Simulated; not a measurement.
# Ta4Ti4As4, a composed functional: a self-consistent calculation at fixed positions

Program: an electronic-structure code (development build), plane waves with its own PAW datasets. The cell is a known structure type with other elements put in, then strained and with its atoms displaced. It was generated, and needn't be a real material.

## Input

Lengths are in Å, energies in eV and positions fractional. Keys for the starting density, mixing and convergence are left out.

```yaml
crystal:
  lattice:
    - [6.540752, 0.019946, 0.087997]
    - [0.012017, 3.796573, 0.04224]
    - [0.10264, 0.081779, 7.330037]
  atoms:
    - { symbol: Ta, position: [0.847854, 0.244777, 0.072236] }
    - { symbol: Ta, position: [0.638324, 0.749251, 0.560471] }
    - { symbol: Ta, position: [0.347062, 0.226841, 0.439361] }
    - { symbol: Ta, position: [0.14831, 0.759685, 0.945093] }
    - { symbol: Ti, position: [0.977016, 0.242084, 0.683256] }
    - { symbol: Ti, position: [0.533563, 0.744713, 0.178945] }
    - { symbol: Ti, position: [0.469027, 0.265603, 0.810319] }
    - { symbol: Ti, position: [0.017231, 0.754315, 0.320173] }
    - { symbol: As, position: [0.24984, 0.264901, 0.12127] }
    - { symbol: As, position: [0.260271, 0.751699, 0.628758] }
    - { symbol: As, position: [0.735991, 0.255711, 0.380964] }
    - { symbol: As, position: [0.751254, 0.745753, 0.872485] }
kpoints:
  mp_grid: { grid: [3, 5, 3], shift: [0.5, 0.5, 0.5] }
magnetization:
  spin_polarized: false
scf:
  occupations: { method: fermi_dirac }
  lower_state_search: "off"
hamiltonian:
  pseudopotentials: { kind: paw }
  xc: { exchange: r2scan, correlation: pbe }
basis:
  ecutwfc: 500
```

## Result

- Free energy: -69245.5660 eV per cell, -5770.4638 eV per atom (its zero depends on the PAW datasets)
- Energy extrapolated to zero smearing: -69245.4896 eV per cell
- Valence electrons: 160
- k-points at the start of the run: 23
- Spin: not polarised

Electrons near each atom are the smooth valence density's integral over a sphere (radii in Å: Ta 1.40, Ti 1.40, As 1.40). The spheres may overlap, only waves up to 11 Å⁻¹ are summed, and the values aren't ionic charges.

| Atom | Electrons |
|---|---|
| Ta 1 | 11.72 |
| Ta 2 | 11.86 |
| Ta 3 | 11.80 |
| Ta 4 | 11.76 |
| Ti 5 | 10.98 |
| Ti 6 | 11.07 |
| Ti 7 | 11.08 |
| Ti 8 | 11.02 |
| As 9 | 14.97 |
| As 10 | 15.07 |
| As 11 | 15.09 |
| As 12 | 14.88 |

Long-wave Fourier components of the smooth valence density, as its integral over the cell times exp(-iG·r), in electrons:

| h k l | d, Å | Re | Im |
|---|---|---|---|
| 0 0 1 | 7.327 | -0.61 | 0.22 |
| 1 0 0 | 6.539 | -2.20 | 0.07 |
| 1 0 1 | 4.946 | 9.47 | -1.31 |
| 1 0 -1 | 4.814 | 5.95 | 0.28 |
| 0 1 0 | 3.796 | -0.16 | 0.20 |
| 0 0 2 | 3.663 | 1.28 | -1.80 |
| 0 1 1 | 3.401 | -14.6 | 0.92 |
| 0 1 -1 | 3.340 | 11.0 | 0.63 |
| 1 1 0 | 3.291 | 0.54 | -0.82 |
| 1 -1 0 | 3.275 | 2.40 | -0.64 |
| 2 0 0 | 3.269 | -21.1 | -0.49 |
| 1 0 2 | 3.234 | -22.4 | -0.26 |
| 1 0 -2 | 3.159 | 21.7 | -1.36 |
| 1 1 1 | 3.040 | -8.44 | 2.36 |

This state isn't known to be the ground state.
